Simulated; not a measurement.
# SrSb2Zn6, PBEsol with spin-orbit coupling: a self-consistent calculation at fixed positions

Program: an electronic-structure code (development build), plane waves with its own PAW datasets. The cell is a known structure type with other elements put in, at an estimated volume. It was generated, and needn't be a real material.

## Input

Lengths are in Å, energies in eV and positions fractional. Keys for the starting density, mixing and convergence are left out.

```yaml
crystal:
  lattice:
    - [2.902556, 5.027371, 0.0]
    - [-2.902556, 5.027371, 0.0]
    - [0.0, 0.0, 5.908058]
  atoms:
    - { symbol: Sr, position: [0.0, 0.0, 0.0] }
    - { symbol: Sb, position: [0.33333, 0.33334, 0.5] }
    - { symbol: Sb, position: [0.66667, 0.66666, 0.5] }
    - { symbol: Zn, position: [0.3798, 0.6202, 0.3035] }
    - { symbol: Zn, position: [0.0, 0.3798, 0.3035] }
    - { symbol: Zn, position: [0.6202, 0.0, 0.3035] }
    - { symbol: Zn, position: [0.0, 0.6202, 0.6965] }
    - { symbol: Zn, position: [0.6202, 0.3798, 0.6965] }
    - { symbol: Zn, position: [0.3798, 0.0, 0.6965] }
kpoints:
  mp_grid: { grid: [4, 4, 3], shift: [0.0, 0.0, 0.5] }
magnetization:
  noncollinear: true
  spin_orbit: true
scf:
  occupations: { method: fermi_dirac }
hamiltonian:
  pseudopotentials: { kind: paw_fr }
  xc: pbesol
basis:
  ecutwfc: 420
```

## Result

- Free energy: -35979.0904 eV per cell, -3997.6767 eV per atom (its zero depends on the PAW datasets)
- Energy extrapolated to zero smearing: -35979.0276 eV per cell
- Valence electrons: 112
- k-points at the start of the run: 9
- Spin: spinor wavefunctions, with every site's spin moment under 0.01 μB

Electrons near each atom are the smooth valence density's integral over a sphere (radii in Å: Sr 1.40, Sb 1.40, Zn 1.40). The spheres may overlap, only waves up to 11 Å⁻¹ are summed, and the values aren't ionic charges.

| Atom | Electrons |
|---|---|
| Sr 1 | 8.21 |
| Sb 2 | 14.69 |
| Sb 3 | 14.69 |
| Zn 4 | 12.06 |
| Zn 5 | 12.06 |
| Zn 6 | 12.06 |
| Zn 7 | 12.06 |
| Zn 8 | 12.06 |
| Zn 9 | 12.06 |

Long-wave Fourier components of the smooth valence density, as its integral over the cell times exp(-iG·r), in electrons:

| h k l | d, Å | Re | Im |
|---|---|---|---|
| 0 0 1 | 5.908 | -38.9 | 0.00 |
| 0 1 0 | 5.027 | -14.3 | 0.00 |
| 1 0 0 | 5.027 | -14.3 | 0.00 |
| 1 1 0 | 5.027 | -14.3 | 0.00 |
| 0 1 1 | 3.829 | 19.3 | 0.00 |
| 0 1 -1 | 3.829 | 19.3 | 0.00 |
| 1 0 1 | 3.829 | 19.3 | 0.00 |
| 1 0 -1 | 3.829 | 19.3 | 0.00 |
| 1 1 1 | 3.829 | 19.3 | 0.00 |
| 1 1 -1 | 3.829 | 19.3 | 0.00 |
| 0 0 2 | 2.954 | -16.9 | 0.00 |
| 1 2 0 | 2.903 | -1.22 | 0.00 |
| 1 -1 0 | 2.903 | -1.22 | 0.00 |
| 2 1 0 | 2.903 | -1.22 | 0.00 |

This state isn't known to be the ground state.
